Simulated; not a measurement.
# Li2Sn2In2GdTe, a composed functional: a self-consistent calculation at fixed positions

Program: an electronic-structure code (development build), plane waves with its own PAW datasets. The cell is a stack of two films. It was generated, and needn't be a real material.

## Input

Lengths are in Å, energies in eV and positions fractional. Keys for the starting density, mixing and convergence are left out.

```yaml
crystal:
  lattice:
    - [4.714618, 0.010965, -0.119961]
    - [2.347813, -4.011341, -0.072803]
    - [-0.327979, 0.04048, 13.344855]
  atoms:
    - { symbol: Li, position: [0.526975, 0.506513, 0.23547] }
    - { symbol: Li, position: [0.861763, 0.885784, 0.560547] }
    - { symbol: Sn, position: [0.938653, 0.878256, 0.062317] }
    - { symbol: Sn, position: [0.215433, 0.211714, 0.39228] }
    - { symbol: In, position: [0.15873, 0.20955, 0.181367] }
    - { symbol: In, position: [0.53385, 0.51894, 0.458197] }
    - { symbol: Gd, position: [0.220827, 0.94372, 0.885277] }
    - { symbol: Te, position: [0.567932, 0.26477, 0.747135] }
kpoints:
  mp_grid: { grid: [5, 5, 2], shift: [0.5, 0.0, 0.0] }
magnetization:
  spin_polarized: true
scf:
  occupations: { method: fermi_dirac, width: 0.0215 }
hamiltonian:
  pseudopotentials: { kind: paw }
  xc: { exchange: r2scan, correlation: pbe }
basis:
  ecutwfc: 500
```

## Result

- Free energy: -40050.7797 eV per cell, -5006.3475 eV per atom (its zero depends on the PAW datasets)
- Energy extrapolated to zero smearing: -40050.7771 eV per cell
- Valence electrons: 94
- k-points at the start of the run: 26
- Spin: collinear
- Total spin moment of the cell: about 7.6 μB

Electrons near each atom are the smooth valence density's integral over a sphere (radii in Å: Li 1.40, Sn 1.40, In 1.40, Gd 1.40, Te 1.40). The spheres may overlap, only waves up to 11 Å⁻¹ are summed, and the values aren't ionic charges. The spin moments are the program's own, from other spheres that don't overlap.

| Atom | Electrons | Spin moment, μB |
|---|---|---|
| Li 1 | 2.56 | 0.00 |
| Li 2 | 2.36 | 0.01 |
| Sn 3 | 12.28 | 0.04 |
| Sn 4 | 12.29 | 0.00 |
| In 5 | 11.48 | 0.00 |
| In 6 | 11.53 | 0.04 |
| Gd 7 | 15.53 | 7.11 |
| Te 8 | 14.12 | -0.05 |

Long-wave Fourier components of the smooth valence density, as its integral over the cell times exp(-iG·r), in electrons:

| h k l | d, Å | Re | Im |
|---|---|---|---|
| 0 0 1 | 13.332 | 5.40 | -3.19 |
| 0 0 2 | 6.666 | 0.96 | 13.0 |
| 0 0 3 | 4.444 | -15.8 | -20.9 |
| 1 0 0 | 4.072 | -1.65 | -17.6 |
| 1 1 0 | 4.055 | 12.0 | -4.21 |
| 0 1 0 | 4.017 | 13.1 | -16.5 |
| 1 0 -1 | 3.939 | 26.3 | 8.76 |
| 1 1 -1 | 3.930 | 14.9 | -13.5 |
| 0 1 -1 | 3.853 | 24.6 | 5.94 |
| 1 0 1 | 3.852 | 9.98 | -18.1 |
| 0 1 1 | 3.839 | 18.6 | 16.5 |
| 1 1 1 | 3.830 | -5.49 | 16.9 |
| 1 0 -2 | 3.538 | -8.44 | 11.5 |
| 1 1 -2 | 3.538 | -12.7 | -5.14 |

This state isn't known to be the ground state.
